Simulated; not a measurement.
# Co3GeTe4, BLYP: a self-consistent calculation at fixed positions

Program: an electronic-structure code (development build), plane waves with its own PAW datasets. The cell is a crystal's, with a point defect. It was generated, and needn't be a real material.

## Input

Lengths are in Å, energies in eV and positions fractional. Keys for the starting density, mixing and convergence are left out.

```yaml
crystal:
  lattice:
    - [5.860707, 3.401994, -0.12212]
    - [-1.891994, 3.295343, -0.076133]
    - [-0.031716, -0.139567, 5.485161]
  atoms:
    - { symbol: Co, position: [0.007875, 0.971218, 0.97092] }
    - { symbol: Co, position: [0.475011, 0.55172, 0.028601] }
    - { symbol: Co, position: [0.001971, 0.939868, 0.4954] }
    - { symbol: Ge, position: [0.500573, 0.514787, 0.523845] }
    - { symbol: Te, position: [0.168019, 0.491481, 0.230928] }
    - { symbol: Te, position: [0.670881, 0.998629, 0.25815] }
    - { symbol: Te, position: [0.317889, 0.986703, 0.72916] }
    - { symbol: Te, position: [0.862913, 0.502516, 0.778403] }
kpoints:
  mp_grid: { grid: [3, 5, 4], shift: [0.0, 0.5, 0.0] }
magnetization:
  spin_polarized: false
scf:
  occupations: { method: fermi_dirac }
  lower_state_search: "off"
hamiltonian:
  pseudopotentials: { kind: paw }
  xc: blyp
basis:
  ecutwfc: 420
```

## Result

- Free energy: -47692.0030 eV per cell, -5961.5004 eV per atom (its zero depends on the PAW datasets)
- Energy extrapolated to zero smearing: -47691.9040 eV per cell
- Valence electrons: 129
- k-points at the start of the run: 31
- Spin: not polarised

Electrons near each atom are the smooth valence density's integral over a sphere (radii in Å: Co 1.39, Ge 1.40, Te 1.40). The spheres may overlap, only waves up to 11 Å⁻¹ are summed, and the values aren't ionic charges.

| Atom | Electrons |
|---|---|
| Co 1 | 17.26 |
| Co 2 | 16.93 |
| Co 3 | 16.98 |
| Ge 4 | 13.34 |
| Te 5 | 14.40 |
| Te 6 | 14.36 |
| Te 7 | 14.47 |
| Te 8 | 14.41 |

Long-wave Fourier components of the smooth valence density, as its integral over the cell times exp(-iG·r), in electrons:

| h k l | d, Å | Re | Im |
|---|---|---|---|
| 1 0 0 | 6.773 | 6.90 | -5.43 |
| 0 0 1 | 5.479 | 4.37 | 1.19 |
| 1 0 -1 | 4.336 | -1.87 | -7.33 |
| 1 0 1 | 4.188 | 1.54 | 4.12 |
| 0 1 0 | 3.798 | 2.70 | 13.8 |
| 2 0 0 | 3.387 | 30.5 | 2.90 |
| 1 1 0 | 3.318 | 28.3 | 3.60 |
| 1 -1 0 | 3.307 | 26.4 | 0.35 |
| 0 1 -1 | 3.180 | -5.40 | -2.16 |
| 0 1 1 | 3.066 | -7.39 | 3.23 |
| 2 0 -1 | 2.928 | 32.7 | -0.38 |
| 1 1 -1 | 2.905 | -28.3 | -5.04 |
| 1 -1 1 | 2.853 | 33.0 | 6.63 |
| 2 0 1 | 2.836 | -27.3 | 6.58 |

This state isn't known to be the ground state.
